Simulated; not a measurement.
# WRb2Br6, r2SCAN0: a self-consistent calculation at fixed positions

Program: an electronic-structure code (development build), plane waves with its own PAW datasets. The cell is a known structure type with other elements put in, at an estimated volume. It was generated, and needn't be a real material.

## Input

Lengths are in Å, energies in eV and positions fractional. Keys for the starting density, mixing and convergence are left out.

```yaml
crystal:
  lattice:
    - [0.0, 5.309452, 5.309452]
    - [5.309452, 0.0, 5.309452]
    - [5.309452, 5.309452, 0.0]
  atoms:
    - { symbol: W, position: [0.0, 0.0, 0.0] }
    - { symbol: Rb, position: [0.25, 0.25, 0.25] }
    - { symbol: Rb, position: [0.75, 0.75, 0.75] }
    - { symbol: Br, position: [0.2312, 0.7688, 0.7688] }
    - { symbol: Br, position: [0.7688, 0.2312, 0.7688] }
    - { symbol: Br, position: [0.7688, 0.2312, 0.2312] }
    - { symbol: Br, position: [0.2312, 0.7688, 0.2312] }
    - { symbol: Br, position: [0.7688, 0.7688, 0.2312] }
    - { symbol: Br, position: [0.2312, 0.2312, 0.7688] }
kpoints:
  mp_grid: { grid: [2, 2, 2], shift: [0, 0, 0] }
magnetization:
  spin_polarized: false
scf:
  occupations: { method: fermi_dirac }
hamiltonian:
  pseudopotentials: { kind: paw }
  xc: r2scan0
basis:
  ecutwfc: 500
```

## Result

The hybrid ran on the mesh above. Its free energy and density were then corrected to a 3×3×3 mesh, by adding the change that an r2SCAN run showed between the two meshes.

- Free energy: -33712.3491 eV per cell, -3745.8166 eV per atom (its zero depends on the PAW datasets)
- Valence electrons: 74
- k-points at the start of the run: 3
- Spin: not polarised

Electrons near each atom are the smooth valence density's integral over a sphere (radii in Å: W 1.40, Rb 1.40, Br 1.40). The spheres may overlap, only waves up to 11 Å⁻¹ are summed, and the values aren't ionic charges.

| Atom | Electrons |
|---|---|
| W 1 | 12.47 |
| Rb 2 | 7.43 |
| Rb 3 | 7.43 |
| Br 4 | 6.20 |
| Br 5 | 6.20 |
| Br 6 | 6.20 |
| Br 7 | 6.20 |
| Br 8 | 6.20 |
| Br 9 | 6.20 |

Long-wave Fourier components of the smooth valence density, as its integral over the cell times exp(-iG·r), in electrons:

| h k l | d, Å | Re | Im |
|---|---|---|---|
| 0 0 1 | 6.131 | 15.6 | 0.00 |
| 0 1 0 | 6.131 | 15.6 | 0.00 |
| 1 0 0 | 6.131 | 15.6 | 0.00 |
| 1 1 1 | 6.131 | 15.6 | 0.00 |
| 0 1 1 | 5.309 | 8.60 | 0.00 |
| 1 0 1 | 5.309 | 8.60 | 0.00 |
| 1 1 0 | 5.309 | 8.60 | 0.00 |
| 0 1 -1 | 3.754 | 11.8 | 0.00 |
| 1 0 -1 | 3.754 | 11.8 | 0.00 |
| 1 1 2 | 3.754 | 11.8 | 0.00 |
| 1 2 1 | 3.754 | 11.8 | 0.00 |
| 1 -1 0 | 3.754 | 11.8 | 0.00 |
| 2 1 1 | 3.754 | 11.8 | 0.00 |
| 0 1 2 | 3.202 | 7.00 | 0.00 |

This state isn't known to be the ground state.
